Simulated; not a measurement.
# Lu4Si4Mn4, a composed functional: a self-consistent calculation at fixed positions

Program: an electronic-structure code (development build), plane waves with its own PAW datasets. The cell is strained, with displaced atoms. It was generated, and needn't be a real material.

## Input

Lengths are in Å, energies in eV and positions fractional. Keys for the starting density, mixing and convergence are left out.

```yaml
crystal:
  lattice:
    - [6.914852, -0.026619, 5.6e-05]
    - [-0.015464, 4.050828, 0.007326]
    - [6.4e-05, 0.014494, 7.94977]
  atoms:
    - { symbol: Lu, position: [0.02218, 0.240787, 0.679792] }
    - { symbol: Lu, position: [0.456484, 0.752929, 0.17347] }
    - { symbol: Lu, position: [0.531359, 0.248962, 0.811827] }
    - { symbol: Lu, position: [0.977173, 0.773386, 0.322094] }
    - { symbol: Si, position: [0.276758, 0.237508, 0.364845] }
    - { symbol: Si, position: [0.234342, 0.773027, 0.872244] }
    - { symbol: Si, position: [0.777749, 0.25857, 0.122694] }
    - { symbol: Si, position: [0.729063, 0.750777, 0.61775] }
    - { symbol: Mn, position: [0.147039, 0.225931, 0.05206] }
    - { symbol: Mn, position: [0.372006, 0.741471, 0.548514] }
    - { symbol: Mn, position: [0.63056, 0.260504, 0.448463] }
    - { symbol: Mn, position: [0.864889, 0.720249, 0.942249] }
kpoints:
  mp_grid: { grid: [3, 5, 3], shift: [0.0, 0.5, 0.5] }
magnetization:
  spin_polarized: false
scf:
  occupations: { method: gaussian, width: 0.2056 }
  lower_state_search: "off"
hamiltonian:
  pseudopotentials: { kind: paw }
  xc: { exchange: { b88: 0.6, rpbe: 0.4 }, correlation: lda }
basis:
  ecutwfc: 420
```

## Result

- Free energy: -77704.1031 eV per cell, -6475.3419 eV per atom (its zero depends on the PAW datasets)
- Energy extrapolated to zero smearing: -77703.9056 eV per cell
- Valence electrons: 176
- k-points at the start of the run: 23
- Spin: not polarised

Electrons near each atom are the smooth valence density's integral over a sphere (radii in Å: Lu 1.40, Si 1.40, Mn 1.40). The spheres may overlap, only waves up to 11 Å⁻¹ are summed, and the values aren't ionic charges.

| Atom | Electrons |
|---|---|
| Lu 1 | 22.90 |
| Lu 2 | 22.93 |
| Lu 3 | 22.92 |
| Lu 4 | 22.91 |
| Si 5 | 3.54 |
| Si 6 | 3.52 |
| Si 7 | 3.44 |
| Si 8 | 3.55 |
| Mn 9 | 14.49 |
| Mn 10 | 14.45 |
| Mn 11 | 14.48 |
| Mn 12 | 14.43 |

Long-wave Fourier components of the smooth valence density, as the integral over the cell of the density times exp(-iG·r), in electrons:

| h k l | d, Å | Re | Im |
|---|---|---|---|
| 0 0 1 | 7.950 | -0.78 | 1.07 |
| 1 0 0 | 6.915 | -0.82 | -2.14 |
| 1 0 1 | 5.217 | -6.78 | -2.59 |
| 1 0 -1 | 5.217 | 2.45 | -1.73 |
| 0 1 0 | 4.051 | 3.07 | -0.25 |
| 0 0 2 | 3.975 | -12.0 | -1.04 |
| 0 1 1 | 3.615 | 47.9 | -1.85 |
| 0 1 -1 | 3.604 | -48.9 | 3.83 |
| 1 -1 0 | 3.507 | 1.32 | -3.99 |
| 1 1 0 | 3.483 | 6.47 | -2.84 |
| 2 0 0 | 3.457 | 56.6 | 3.42 |
| 1 0 2 | 3.446 | -26.6 | 2.48 |
| 1 0 -2 | 3.446 | 23.8 | -2.79 |
| 1 -1 -1 | 3.212 | 18.4 | -1.07 |

This state isn't known to be the ground state. Spin polarisation was switched off, and a magnetic state may lie much lower.
